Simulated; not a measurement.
# H4Br6O2K2, PBE: a self-consistent calculation at fixed positions

Program: an electronic-structure code (development build), plane waves with its own PAW datasets. The cell is a known structure type with other elements put in, then strained and with its atoms displaced. It was generated, and needn't be a real material.

## Input

Lengths are in Å, energies in eV and positions fractional. Keys for the starting density, mixing and convergence are left out.

```yaml
crystal:
  lattice:
    - [4.217163, 0.018089, -0.025009]
    - [0.039261, 9.081891, 0.016755]
    - [0.241474, 0.015655, 7.927202]
  atoms:
    - { symbol: H, position: [0.38591, 0.795384, 0.366706] }
    - { symbol: H, position: [0.876557, 0.19928, 0.870266] }
    - { symbol: H, position: [0.384711, 0.646167, 0.337908] }
    - { symbol: H, position: [0.868682, 0.349516, 0.83616] }
    - { symbol: Br, position: [0.390035, 0.03314, 0.992971] }
    - { symbol: Br, position: [0.884376, 0.970766, 0.503804] }
    - { symbol: O, position: [0.402073, 0.740168, 0.288472] }
    - { symbol: O, position: [0.900436, 0.26527, 0.784923] }
    - { symbol: Br, position: [0.927406, 0.457056, 0.403116] }
    - { symbol: Br, position: [0.429787, 0.547523, 0.908726] }
    - { symbol: K, position: [0.907465, 0.763901, 0.126898] }
    - { symbol: K, position: [0.397273, 0.240007, 0.627144] }
    - { symbol: Br, position: [0.167032, 0.246527, 0.199885] }
    - { symbol: Br, position: [0.671753, 0.758542, 0.704673] }
kpoints:
  mp_grid: { grid: [4, 2, 3], shift: [0.5, 0.5, 0.5] }
magnetization:
  spin_polarized: false
scf:
  occupations: { method: gaussian, width: 0.0468 }
  lower_state_search: "off"
hamiltonian:
  pseudopotentials: { kind: paw }
  xc: pbe
basis:
  ecutwfc: 420
```

## Result

- Free energy: -20979.2013 eV per cell, -1498.5144 eV per atom (its zero depends on the PAW datasets)
- Energy extrapolated to zero smearing: -20979.2013 eV per cell
- Valence electrons: 76
- k-points at the start of the run: 12
- Spin: not polarised

Electrons near each atom are the smooth valence density's integral over a sphere (radii in Å: H 0.66, Br 1.40, O 0.95, K 1.40). The spheres may overlap, only waves up to 11 Å⁻¹ are summed, and the values aren't ionic charges.

| Atom | Electrons |
|---|---|
| H 1 | 1.62 |
| H 2 | 1.23 |
| H 3 | 1.12 |
| H 4 | 1.33 |
| Br 5 | 5.98 |
| Br 6 | 5.99 |
| O 7 | 6.22 |
| O 8 | 6.18 |
| Br 9 | 5.99 |
| Br 10 | 5.99 |
| K 11 | 7.89 |
| K 12 | 7.89 |
| Br 13 | 5.88 |
| Br 14 | 5.89 |

Long-wave Fourier components of the smooth valence density, as its integral over the cell times exp(-iG·r), in electrons:

| h k l | d, Å | Re | Im |
|---|---|---|---|
| 0 1 0 | 9.082 | 0.53 | 0.01 |
| 0 0 1 | 7.928 | 0.19 | 0.33 |
| 0 1 1 | 5.984 | 11.5 | 3.73 |
| 0 1 -1 | 5.962 | -11.6 | 2.87 |
| 0 2 0 | 4.541 | -17.9 | 0.49 |
| 1 0 0 | 4.216 | 0.10 | 0.01 |
| 0 0 2 | 3.964 | -5.60 | -2.19 |
| 0 2 1 | 3.947 | 1.12 | -5.24 |
| 0 2 -1 | 3.934 | -1.30 | -5.35 |
| 1 1 0 | 3.836 | -6.57 | -4.47 |
| 1 -1 0 | 3.812 | 6.30 | 4.69 |
| 1 0 1 | 3.761 | -7.57 | -7.96 |
| 1 0 -1 | 3.685 | 5.52 | 2.30 |
| 0 1 2 | 3.638 | 5.03 | -8.27 |

This state isn't known to be the ground state.
